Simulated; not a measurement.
# Sn2Tm2Pd4, r2SCAN: a self-consistent calculation at fixed positions

Program: an electronic-structure code (development build), plane waves with its own PAW datasets. The cell matches entry 1522425 of the Crystallography Open Database, at 1.002 times its volume per atom.

## Input

Lengths are in Å, energies in eV and positions fractional. Keys for the starting density, mixing and convergence are left out.

```yaml
crystal:
  lattice:
    - [3.37272186, 3.37272186, 6.74544371]
    - [-3.37272186, 3.37272186, 0.0]
    - [3.37272186, 3.37272186, 0.0]
  atoms:
    - { symbol: Sn, position: [0.0, 0.0, 0.0] }
    - { symbol: Sn, position: [0.5, 0.5, 0.0] }
    - { symbol: Tm, position: [0.0, 0.5, 0.5], spin: 2.0 }
    - { symbol: Tm, position: [0.5, 0.0, 0.5], spin: 2.0 }
    - { symbol: Pd, position: [0.25, 0.0, 0.25], spin: 1.0 }
    - { symbol: Pd, position: [0.75, 0.5, 0.25], spin: 1.0 }
    - { symbol: Pd, position: [0.25, 0.5, 0.75], spin: 1.0 }
    - { symbol: Pd, position: [0.75, 0.0, 0.75], spin: 1.0 }
kpoints:
  mp_grid: { grid: [3, 4, 5], shift: [0.0, 0.0, 0.0] }
magnetization:
  spin_polarized: true
scf:
  occupations: { method: cold, width: 0.1057 }
hamiltonian:
  pseudopotentials: { kind: paw }
  xc: r2scan
basis:
  ecutwfc: 500
```

## Result

- Free energy: -65872.8017 eV per cell, -8234.1002 eV per atom (its zero depends on the PAW datasets)
- Energy extrapolated to zero smearing: -65872.7965 eV per cell
- Valence electrons: 146
- k-points at the start of the run: 31 (the crystal's symmetry wasn't imposed)
- Spin: collinear
- Total spin moment of the cell: about 3.4 μB

Electrons near each atom are the smooth valence density's integral over a sphere (radii in Å: Sn 1.40, Tm 1.40, Pd 1.40). The spheres may overlap, only waves up to 11 Å⁻¹ are summed, and the values aren't ionic charges. The spin moments are the program's own, from other spheres that don't overlap.

| Atom | Electrons | Spin moment, μB |
|---|---|---|
| Sn 1 | 12.22 | -0.01 |
| Sn 2 | 12.22 | -0.01 |
| Tm 3 | 20.87 | 1.68 |
| Tm 4 | 20.87 | 1.68 |
| Pd 5 | 17.36 | 0.00 |
| Pd 6 | 17.36 | 0.00 |
| Pd 7 | 17.36 | 0.00 |
| Pd 8 | 17.36 | 0.00 |

Long-wave Fourier components of the smooth valence density, as its integral over the cell times exp(-iG·r), in electrons:

| h k l | d, Å | Re | Im |
|---|---|---|---|
| 0 0 1 | 3.894 | -15.9 | 0.00 |
| 1 1 0 | 3.894 | -15.9 | 0.00 |
| 1 -1 0 | 3.894 | -15.9 | 0.00 |
| 2 0 1 | 3.894 | -15.9 | 0.00 |
| 1 1 1 | 3.373 | 0.36 | 0.00 |
| 1 -1 1 | 3.373 | 0.35 | 0.00 |
| 2 0 0 | 3.373 | 0.37 | 0.00 |
| 0 2 0 | 2.385 | 77.2 | 0.00 |
| 2 0 2 | 2.385 | 77.1 | 0.00 |
| 1 1 -1 | 2.385 | 77.2 | 0.00 |
| 1 -1 -1 | 2.385 | 77.2 | 0.00 |
| 3 1 1 | 2.385 | 77.2 | 0.00 |
| 3 -1 1 | 2.385 | 77.2 | 0.00 |
| 0 2 1 | 2.034 | -12.8 | 0.00 |

This state isn't known to be the ground state. An open f shell has many self-consistent states, and a run often ends in a higher one.
